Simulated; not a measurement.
# Sn2Hf2O6, a composed functional: a self-consistent calculation at fixed positions

Program: an electronic-structure code (development build), plane waves with its own PAW datasets. The cell is a known structure type with other elements put in, at an estimated volume. It was generated, and needn't be a real material.

## Input

Lengths are in Å, energies in eV and positions fractional. Keys for the starting density, mixing and convergence are left out.

```yaml
crystal:
  lattice:
    - [3.512713, 0.0, 0.0]
    - [-1.756357, 3.042103, 0.0]
    - [0.0, 0.0, 12.85461]
  atoms:
    - { symbol: Sn, position: [0.0, 0.0, 0.0] }
    - { symbol: Sn, position: [0.0, 0.0, 0.5] }
    - { symbol: Hf, position: [0.66667, 0.33333, 0.25] }
    - { symbol: Hf, position: [0.33333, 0.66667, 0.75] }
    - { symbol: O, position: [0.66667, 0.33333, 0.085] }
    - { symbol: O, position: [0.33333, 0.66667, 0.585] }
    - { symbol: O, position: [0.66667, 0.33333, 0.415] }
    - { symbol: O, position: [0.33333, 0.66667, 0.915] }
    - { symbol: O, position: [0.0, 0.0, 0.25] }
    - { symbol: O, position: [0.0, 0.0, 0.75] }
kpoints:
  mp_grid: { grid: [6, 6, 2], shift: [0.0, 0.0, 0.5] }
magnetization:
  spin_polarized: false
scf:
  occupations: { method: fermi_dirac }
  lower_state_search: "off"
hamiltonian:
  pseudopotentials: { kind: paw }
  xc: { exchange: r2scan, correlation: pbesol }
basis:
  ecutwfc: 500
```

## Result

- Free energy: -47012.2269 eV per cell, -4701.2227 eV per atom (its zero depends on the PAW datasets)
- Energy extrapolated to zero smearing: -47012.1714 eV per cell
- Valence electrons: 116
- k-points at the start of the run: 7
- Spin: not polarised

Electrons near each atom are the smooth valence density's integral over a sphere (radii in Å: Sn 1.40, Hf 1.40, O 0.95). The spheres may overlap, only waves up to 11 Å⁻¹ are summed, and the values aren't ionic charges.

| Atom | Electrons |
|---|---|
| Sn 1 | 12.14 |
| Sn 2 | 12.14 |
| Hf 3 | 24.39 |
| Hf 4 | 24.39 |
| O 5 | 5.73 |
| O 6 | 5.73 |
| O 7 | 5.73 |
| O 8 | 5.73 |
| O 9 | 5.90 |
| O 10 | 5.90 |

Long-wave Fourier components of the smooth valence density, as its integral over the cell times exp(-iG·r), in electrons:

| h k l | d, Å | Re | Im |
|---|---|---|---|
| 0 0 2 | 6.427 | -22.8 | 0.00 |
| 0 0 4 | 3.214 | 52.5 | 0.00 |
| 0 1 0 | 3.042 | -1.04 | 0.00 |
| 1 -1 0 | 3.042 | -1.04 | 0.00 |
| 1 0 0 | 3.042 | -1.04 | 0.00 |
| 0 1 1 | 2.960 | -37.8 | 0.00 |
| 0 1 -1 | 2.960 | 37.8 | 0.00 |
| 1 -1 1 | 2.960 | -37.8 | 0.00 |
| 1 -1 -1 | 2.960 | 37.8 | 0.00 |
| 1 0 1 | 2.960 | 37.8 | 0.00 |
| 1 0 -1 | 2.960 | -37.8 | 0.00 |
| 0 1 2 | 2.750 | 18.7 | 0.00 |
| 0 1 -2 | 2.750 | 18.7 | 0.00 |
| 1 -1 2 | 2.750 | 18.7 | 0.00 |

This state isn't known to be the ground state.
